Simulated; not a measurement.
# Hf2Ge2Te, r2SCAN: a self-consistent calculation at fixed positions

Program: an electronic-structure code (development build), plane waves with its own PAW datasets. The cell is a crystal's, with a point defect. It was generated, and needn't be a real material.

## Input

Lengths are in Å, energies in eV and positions fractional. Keys for the starting density, mixing and convergence are left out.

```yaml
crystal:
  lattice:
    - [3.759709, 0.022896, -0.156827]
    - [0.022896, 3.644183, 0.008289]
    - [-0.415784, 0.021976, 9.943747]
  atoms:
    - { symbol: Hf, position: [0.010695, 0.504544, 0.218888] }
    - { symbol: Hf, position: [0.510546, 0.953355, 0.779848] }
    - { symbol: Ge, position: [0.979707, 0.027701, 0.002783] }
    - { symbol: Ge, position: [0.484693, 0.536869, 0.005806] }
    - { symbol: Te, position: [0.466704, 0.018925, 0.364577] }
kpoints:
  mp_grid: { grid: [5, 5, 2], shift: [0.5, 0.0, 0.0] }
magnetization:
  spin_polarized: false
scf:
  occupations: { method: gaussian, width: 0.0235 }
  lower_state_search: "off"
hamiltonian:
  pseudopotentials: { kind: paw }
  xc: r2scan
basis:
  ecutwfc: 500
```

## Result

- Free energy: -47066.8970 eV per cell, -9413.3794 eV per atom (its zero depends on the PAW datasets)
- Energy extrapolated to zero smearing: -47066.8967 eV per cell
- Valence electrons: 96
- k-points at the start of the run: 26
- Spin: not polarised

Electrons near each atom are the smooth valence density's integral over a sphere (radii in Å: Hf 1.40, Ge 1.40, Te 1.40). The spheres may overlap, only waves up to 11 Å⁻¹ are summed, and the values aren't ionic charges.

| Atom | Electrons |
|---|---|
| Hf 1 | 23.90 |
| Hf 2 | 23.67 |
| Ge 3 | 13.25 |
| Ge 4 | 13.24 |
| Te 5 | 14.24 |

Long-wave Fourier components of the smooth valence density, as its integral over the cell times exp(-iG·r), in electrons:

| h k l | d, Å | Re | Im |
|---|---|---|---|
| 0 0 1 | 9.918 | 26.4 | -12.1 |
| 0 0 2 | 4.959 | -18.3 | 11.2 |
| 1 0 0 | 3.750 | -10.8 | -1.98 |
| 0 1 0 | 3.644 | 9.98 | 5.41 |
| 1 0 -1 | 3.608 | 11.4 | 31.2 |
| 0 1 1 | 3.426 | -12.6 | 30.8 |
| 0 1 -1 | 3.415 | -1.32 | -25.6 |
| 1 0 1 | 3.414 | 2.64 | -26.9 |
| 0 0 3 | 3.306 | 8.42 | -7.48 |
| 1 0 -2 | 3.119 | 0.11 | 23.2 |
| 0 1 2 | 2.944 | -0.89 | 17.9 |
| 0 1 -2 | 2.929 | 0.10 | -26.4 |
| 1 0 2 | 2.878 | 2.21 | -20.6 |
| 1 1 0 | 2.630 | -21.4 | -4.39 |

This state isn't known to be the ground state.
